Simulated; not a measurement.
# Sr2F2Cr2P2, PBE with spin-orbit coupling: a self-consistent calculation at fixed positions

Program: an electronic-structure code (development build), plane waves with its own PAW datasets. The cell is a known structure type with other elements put in, at an estimated volume. It was generated, and needn't be a real material.

## Input

Lengths are in Å, energies in eV and positions fractional. Keys for the starting density, mixing and convergence are left out.

```yaml
crystal:
  lattice:
    - [4.02598807, 0.0, 0.0]
    - [0.0, 4.02598807, 0.0]
    - [0.0, 0.0, 8.99897209]
  atoms:
    - { symbol: Sr, position: [0.25, 0.25, 0.3424] }
    - { symbol: Sr, position: [0.75, 0.75, 0.6576] }
    - { symbol: F, position: [0.25, 0.75, 0.5] }
    - { symbol: F, position: [0.75, 0.25, 0.5] }
    - { symbol: Cr, position: [0.25, 0.75, 0.0], spin: 3, spin_axis: [0.0, 0.0, 1.0] }
    - { symbol: Cr, position: [0.75, 0.25, 0.0], spin: -3, spin_axis: [0.0, 0.0, 1.0] }
    - { symbol: P, position: [0.75, 0.75, 0.1642] }
    - { symbol: P, position: [0.25, 0.25, 0.8358] }
kpoints:
  mp_grid: { grid: [5, 5, 2], shift: [0.0, 0.0, 0.0] }
magnetization:
  noncollinear: true
  spin_orbit: true
scf:
  occupations: { method: fermi_dirac }
hamiltonian:
  pseudopotentials: { kind: paw_fr }
  xc: pbe
basis:
  ecutwfc: 420
```

## Result

- Free energy: -16982.8265 eV per cell, -2122.8533 eV per atom (its zero depends on the PAW datasets)
- Energy extrapolated to zero smearing: -16982.7642 eV per cell
- Valence electrons: 72
- k-points at the start of the run: 12
- Spin: spinor wavefunctions
- Total spin moment of the cell: about (0.0, 0.0, 0.0) μB

Electrons near each atom are the smooth valence density's integral over a sphere (radii in Å: Sr 1.40, F 0.96, Cr 1.40, P 1.39). The spheres may overlap, only waves up to 11 Å⁻¹ are summed, and the values aren't ionic charges. The spin moments are the program's own, under a smooth weight round each atom that overlaps its neighbours', so an atom can show some of a neighbour's spin and they needn't add up to the total.

| Atom | Electrons | Spin moment (x, y, z), μB |
|---|---|---|
| Sr 1 | 8.07 | 0.00, 0.00, 0.00 |
| Sr 2 | 8.07 | 0.00, 0.00, 0.00 |
| F 3 | 6.74 | 0.00, 0.00, -0.01 |
| F 4 | 6.74 | 0.00, 0.00, 0.01 |
| Cr 5 | 13.28 | 0.00, 0.00, 2.38 |
| Cr 6 | 13.28 | 0.00, 0.00, -2.38 |
| P 7 | 4.63 | 0.00, 0.00, 0.00 |
| P 8 | 4.63 | 0.00, 0.00, 0.00 |

Long-wave Fourier components of the smooth valence density, as its integral over the cell times exp(-iG·r), in electrons:

| h k l | d, Å | Re | Im |
|---|---|---|---|
| 0 0 1 | 8.999 | 7.73 | 0.00 |
| 0 0 2 | 4.500 | 27.2 | 0.00 |
| 0 1 1 | 3.675 | -5.11 | 0.00 |
| 0 1 -1 | 3.675 | 5.11 | 0.00 |
| 1 0 1 | 3.675 | -5.11 | 0.00 |
| 1 0 -1 | 3.675 | 5.11 | 0.00 |
| 0 1 2 | 3.000 | 11.7 | 0.00 |
| 0 1 -2 | 3.000 | -11.7 | 0.00 |
| 1 0 2 | 3.000 | 11.7 | 0.00 |
| 1 0 -2 | 3.000 | -11.7 | 0.00 |
| 0 0 3 | 3.000 | 13.2 | 0.00 |
| 1 1 0 | 2.847 | 16.8 | 0.00 |
| 1 -1 0 | 2.847 | -16.8 | 0.00 |
| 1 1 1 | 2.714 | 10.0 | 0.00 |

This state isn't known to be the ground state.
